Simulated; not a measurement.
# Ag5Ba2LaS6, a composed functional: a self-consistent calculation at fixed positions

Program: an electronic-structure code (development build), plane waves with its own PAW datasets. The cell is strained, with displaced atoms. It was generated, and needn't be a real material.

## Input

Lengths are in Å, energies in eV and positions fractional. Keys for the starting density, mixing and convergence are left out.

```yaml
crystal:
  lattice:
    - [0.016437, 4.242512, -0.002359]
    - [6.959201, -2.094226, 0.095955]
    - [0.789705, 0.009888, -11.17016]
  atoms:
    - { symbol: Ag, position: [0.006054, 0.032047, 0.745468] }
    - { symbol: Ag, position: [0.979259, 0.962775, 0.25058] }
    - { symbol: Ag, position: [0.003736, 0.011756, 0.997669] }
    - { symbol: Ba, position: [0.252451, 0.501926, 0.287961] }
    - { symbol: Ba, position: [0.744791, 0.492264, 0.708418] }
    - { symbol: La, position: [0.48514, 0.997492, 0.500317] }
    - { symbol: S, position: [0.152819, 0.31374, 0.902274] }
    - { symbol: S, position: [0.842473, 0.681835, 0.103152] }
    - { symbol: S, position: [0.143968, 0.274795, 0.549465] }
    - { symbol: S, position: [0.874824, 0.737104, 0.449724] }
    - { symbol: Ag, position: [0.347332, 0.700749, 0.964273] }
    - { symbol: Ag, position: [0.649868, 0.300723, 0.036219] }
    - { symbol: S, position: [0.407983, 0.832752, 0.747121] }
    - { symbol: S, position: [0.58679, 0.180944, 0.257039] }
kpoints:
  mp_grid: { grid: [5, 3, 2], shift: [0.5, 0.5, 0.5] }
magnetization:
  spin_polarized: false
scf:
  occupations: { method: methfessel_paxton, width: 0.037 }
  lower_state_search: "off"
hamiltonian:
  pseudopotentials: { kind: paw }
  xc:
    exchange: { pbe: { weight: 1.0, kappa: 1.188, mu: 0.1105 } }
    correlation: pbesol
basis:
  ecutwfc: 420
```

## Result

- Free energy: -60725.4805 eV per cell, -4337.5343 eV per atom (its zero depends on the PAW datasets)
- Energy extrapolated to zero smearing: -60725.4805 eV per cell
- Valence electrons: 162
- k-points at the start of the run: 15
- Spin: not polarised

Electrons near each atom are the smooth valence density's integral over a sphere (radii in Å: Ag 1.40, Ba 1.40, La 1.40, S 1.32). The spheres may overlap, only waves up to 11 Å⁻¹ are summed, and the values aren't ionic charges.

| Atom | Electrons |
|---|---|
| Ag 1 | 18.08 |
| Ag 2 | 18.05 |
| Ag 3 | 18.15 |
| Ba 4 | 7.36 |
| Ba 5 | 7.35 |
| La 6 | 8.19 |
| S 7 | 5.39 |
| S 8 | 5.31 |
| S 9 | 5.31 |
| S 10 | 5.33 |
| Ag 11 | 18.00 |
| Ag 12 | 18.03 |
| S 13 | 5.34 |
| S 14 | 5.32 |

Long-wave Fourier components of the smooth valence density, as the integral over the cell of the density times exp(-iG·r), in electrons:

| h k l | d, Å | Re | Im |
|---|---|---|---|
| 0 0 1 | 11.180 | 37.0 | -0.02 |
| 0 1 0 | 6.957 | 33.1 | -1.06 |
| 0 1 1 | 6.063 | -0.52 | -0.33 |
| 0 1 -1 | 5.761 | -0.62 | -2.07 |
| 0 0 2 | 5.590 | 10.1 | -0.55 |
| 0 1 2 | 4.484 | -22.8 | -1.00 |
| 0 1 -2 | 4.241 | -2.33 | -1.72 |
| 1 0 0 | 4.067 | 24.1 | -0.07 |
| 1 -1 0 | 4.049 | 23.4 | 0.42 |
| 1 0 1 | 3.844 | 9.48 | 0.42 |
| 1 -1 -1 | 3.826 | 10.1 | 1.54 |
| 1 0 -1 | 3.800 | -5.52 | -0.09 |
| 1 -1 1 | 3.789 | -7.38 | 0.92 |
| 0 0 3 | 3.727 | 33.4 | 0.92 |

This state isn't known to be the ground state.
